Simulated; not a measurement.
# Ru2As4, r2SCAN0: a self-consistent calculation at fixed positions

Program: an electronic-structure code (development build), plane waves with its own PAW datasets. The cell is strained, with displaced atoms. It was generated, and needn't be a real material.

## Input

Lengths are in Å, energies in eV and positions fractional. Keys for the starting density, mixing and convergence are left out.

```yaml
crystal:
  lattice:
    - [5.34132, 0.079192, 0.000671]
    - [0.090214, 6.079945, 0.068462]
    - [0.000367, 0.032867, 2.925371]
  atoms:
    - { symbol: Ru, position: [0.011068, 0.983914, 0.961269], spin: 2.0 }
    - { symbol: Ru, position: [0.4894, 0.503957, 0.499298], spin: 2.0 }
    - { symbol: As, position: [0.163841, 0.364316, 0.985871] }
    - { symbol: As, position: [0.830908, 0.619023, 0.97503] }
    - { symbol: As, position: [0.678186, 0.148569, 0.506014] }
    - { symbol: As, position: [0.32676, 0.875595, 0.486428] }
kpoints:
  mp_grid: { grid: [2, 2, 4], shift: [0, 0, 0] }
magnetization:
  spin_polarized: true
scf:
  occupations: { method: fermi_dirac }
hamiltonian:
  pseudopotentials: { kind: paw }
  xc: r2scan0
basis:
  ecutwfc: 500
```

## Result

The hybrid ran on the mesh above. Its free energy and density were then corrected to a 4×3×6 mesh, by adding the change that an r2SCAN run showed between the two meshes.

- Free energy: -31236.0267 eV per cell, -5206.0045 eV per atom (its zero depends on the PAW datasets)
- Valence electrons: 92
- k-points at the start of the run: 12
- Spin: collinear, with every site's spin moment under 0.01 μB

Electrons near each atom are the smooth valence density's integral over a sphere (radii in Å: Ru 1.40, As 1.40). The spheres may overlap, only waves up to 11 Å⁻¹ are summed, and the values aren't ionic charges.

| Atom | Electrons |
|---|---|
| Ru 1 | 15.72 |
| Ru 2 | 15.67 |
| As 3 | 14.44 |
| As 4 | 14.43 |
| As 5 | 14.36 |
| As 6 | 14.59 |

Long-wave Fourier components of the smooth valence density, as its integral over the cell times exp(-iG·r), in electrons:

| h k l | d, Å | Re | Im |
|---|---|---|---|
| 0 1 0 | 6.077 | -1.18 | -0.50 |
| 1 0 0 | 5.340 | 1.30 | -1.48 |
| 1 1 0 | 4.071 | 10.2 | -1.51 |
| 1 -1 0 | 3.953 | 7.26 | -2.54 |
| 0 2 0 | 3.038 | 15.8 | 1.89 |
| 0 0 1 | 2.925 | -0.40 | 4.24 |
| 1 2 0 | 2.675 | 32.7 | -0.05 |
| 2 0 0 | 2.670 | -3.21 | -0.06 |
| 0 1 1 | 2.659 | -7.60 | 0.99 |
| 0 1 -1 | 2.613 | -8.12 | 0.68 |
| 1 -2 0 | 2.608 | -30.7 | -3.78 |
| 1 0 -1 | 2.566 | 34.8 | -3.44 |
| 1 0 1 | 2.565 | 32.0 | 3.26 |
| 2 1 0 | 2.471 | -22.0 | 0.27 |

This state isn't known to be the ground state.
